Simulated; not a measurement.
# Sr4Ru2O8, r2SCAN: a self-consistent calculation at fixed positions

Program: an electronic-structure code (development build), plane waves with its own PAW datasets. The cell is strained, with displaced atoms. It was generated, and needn't be a real material.

## Input

Lengths are in Å, energies in eV and positions fractional. Keys for the starting density, mixing and convergence are left out.

```yaml
crystal:
  lattice:
    - [0.066906, 7.802283, -0.131525]
    - [3.719972, 0.033453, 0.015557]
    - [1.81761, -1.825421, -6.166567]
  atoms:
    - { symbol: Sr, position: [0.888226, 0.127109, 0.683472] }
    - { symbol: Sr, position: [0.409183, 0.167623, 0.70868] }
    - { symbol: Sr, position: [0.574979, 0.810386, 0.276586] }
    - { symbol: Sr, position: [0.078044, 0.845833, 0.259526] }
    - { symbol: Ru, position: [0.260543, 0.500487, 0.988733] }
    - { symbol: Ru, position: [0.749026, 0.493338, 0.006696] }
    - { symbol: O, position: [0.261432, 0.995819, 0.975223] }
    - { symbol: O, position: [0.763428, 0.006047, 0.000559] }
    - { symbol: O, position: [0.993077, 0.521396, 0.97867] }
    - { symbol: O, position: [0.506154, 0.507775, 0.978484] }
    - { symbol: O, position: [0.328253, 0.404233, 0.308717] }
    - { symbol: O, position: [0.823735, 0.294839, 0.333232] }
    - { symbol: O, position: [0.167116, 0.653427, 0.70646] }
    - { symbol: O, position: [0.645871, 0.661138, 0.673261] }
kpoints:
  mp_grid: { grid: [3, 5, 3], shift: [0.5, 0.0, 0.5] }
magnetization:
  spin_polarized: false
scf:
  occupations: { method: gaussian, width: 0.0268 }
  lower_state_search: "off"
hamiltonian:
  pseudopotentials: { kind: paw }
  xc: r2scan
basis:
  ecutwfc: 500
```

## Result

- Free energy: -30559.4124 eV per cell, -2182.8152 eV per atom (its zero depends on the PAW datasets)
- Energy extrapolated to zero smearing: -30559.4108 eV per cell
- Valence electrons: 120
- k-points at the start of the run: 23
- Spin: not polarised

Electrons near each atom are the smooth valence density's integral over a sphere (radii in Å: Sr 1.40, Ru 1.40, O 0.95). The spheres may overlap, only waves up to 11 Å⁻¹ are summed, and the values aren't ionic charges.

| Atom | Electrons |
|---|---|
| Sr 1 | 8.23 |
| Sr 2 | 8.22 |
| Sr 3 | 8.18 |
| Sr 4 | 8.14 |
| Ru 5 | 16.61 |
| Ru 6 | 16.34 |
| O 7 | 5.93 |
| O 8 | 5.90 |
| O 9 | 5.80 |
| O 10 | 5.90 |
| O 11 | 5.74 |
| O 12 | 5.74 |
| O 13 | 5.83 |
| O 14 | 5.69 |

Long-wave Fourier components of the smooth valence density, as the integral over the cell of the density times exp(-iG·r), in electrons:

| h k l | d, Å | Re | Im |
|---|---|---|---|
| 1 0 0 | 7.514 | -2.53 | 0.94 |
| 0 0 1 | 6.204 | 34.0 | 2.27 |
| 1 0 -1 | 5.579 | -2.36 | -1.17 |
| 1 0 1 | 4.254 | 1.75 | -2.92 |
| 2 0 0 | 3.757 | -21.8 | 3.56 |
| 2 0 -1 | 3.683 | -15.9 | 1.62 |
| 0 1 0 | 3.571 | -20.8 | 2.05 |
| 0 1 1 | 3.554 | -16.8 | 2.67 |
| 1 1 0 | 3.346 | 6.26 | 2.17 |
| 1 -1 -1 | 3.295 | -2.32 | -3.01 |
| 1 0 -2 | 3.186 | -3.77 | 3.78 |
| 1 1 1 | 3.137 | -2.03 | -1.71 |
| 1 -1 0 | 3.117 | 1.30 | 3.08 |
| 0 0 2 | 3.102 | 7.84 | 1.37 |

This state isn't known to be the ground state.
